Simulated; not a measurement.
# N2Ir2Ba, PBE: a self-consistent calculation at fixed positions

Program: an electronic-structure code (development build), plane waves with its own PAW datasets. The cell is a known structure type with other elements put in, at an estimated volume. It was generated, and needn't be a real material.

## Input

Lengths are in Å, energies in eV and positions fractional. Keys for the starting density, mixing and convergence are left out.

```yaml
crystal:
  lattice:
    - [0.0, 3.683065, 0.0]
    - [3.683065, 0.0, 0.0]
    - [1.841533, 1.841533, -5.867143]
  atoms:
    - { symbol: "N", position: [0.3523, 0.3523, 0.2954] }
    - { symbol: "N", position: [0.6477, 0.6477, 0.7046] }
    - { symbol: Ir, position: [0.75, 0.25, 0.5] }
    - { symbol: Ir, position: [0.25, 0.75, 0.5] }
    - { symbol: Ba, position: [0.0, 0.0, 0.0] }
kpoints:
  mp_grid: { grid: [5, 5, 3], shift: [0.5, 0.5, 0.5] }
magnetization:
  spin_polarized: false
scf:
  occupations: { method: fermi_dirac }
  lower_state_search: "off"
hamiltonian:
  pseudopotentials: { kind: paw }
  xc: pbe
basis:
  ecutwfc: 420
```

## Result

- Free energy: -30585.7380 eV per cell, -6117.1476 eV per atom (its zero depends on the PAW datasets)
- Energy extrapolated to zero smearing: -30585.6730 eV per cell
- Valence electrons: 54
- k-points at the start of the run: 24
- Spin: not polarised

Electrons near each atom are the smooth valence density's integral over a sphere (radii in Å: N 1.02, Ir 1.40, Ba 1.40). The spheres may overlap, only waves up to 11 Å⁻¹ are summed, and the values aren't ionic charges.

| Atom | Electrons |
|---|---|
| N 1 | 4.70 |
| N 2 | 4.70 |
| Ir 3 | 16.27 |
| Ir 4 | 16.27 |
| Ba 5 | 7.42 |

Long-wave Fourier components of the smooth valence density, as its integral over the cell times exp(-iG·r), in electrons:

| h k l | d, Å | Re | Im |
|---|---|---|---|
| 0 0 1 | 5.867 | -24.5 | 0.00 |
| 0 1 0 | 3.514 | -0.08 | 0.00 |
| 0 1 1 | 3.514 | -0.08 | 0.00 |
| 1 0 0 | 3.514 | -0.08 | 0.00 |
| 1 0 1 | 3.514 | -0.08 | 0.00 |
| 0 0 2 | 2.934 | 16.9 | 0.00 |
| 0 1 2 | 2.681 | 8.13 | 0.00 |
| 0 1 -1 | 2.681 | 8.13 | 0.00 |
| 1 0 2 | 2.681 | 8.13 | 0.00 |
| 1 0 -1 | 2.681 | 8.13 | 0.00 |
| 1 1 1 | 2.604 | -8.61 | 0.00 |
| 1 -1 0 | 2.604 | -8.61 | 0.00 |
| 1 1 0 | 2.380 | 15.7 | 0.00 |
| 1 1 2 | 2.380 | 15.7 | 0.00 |

This state isn't known to be the ground state.
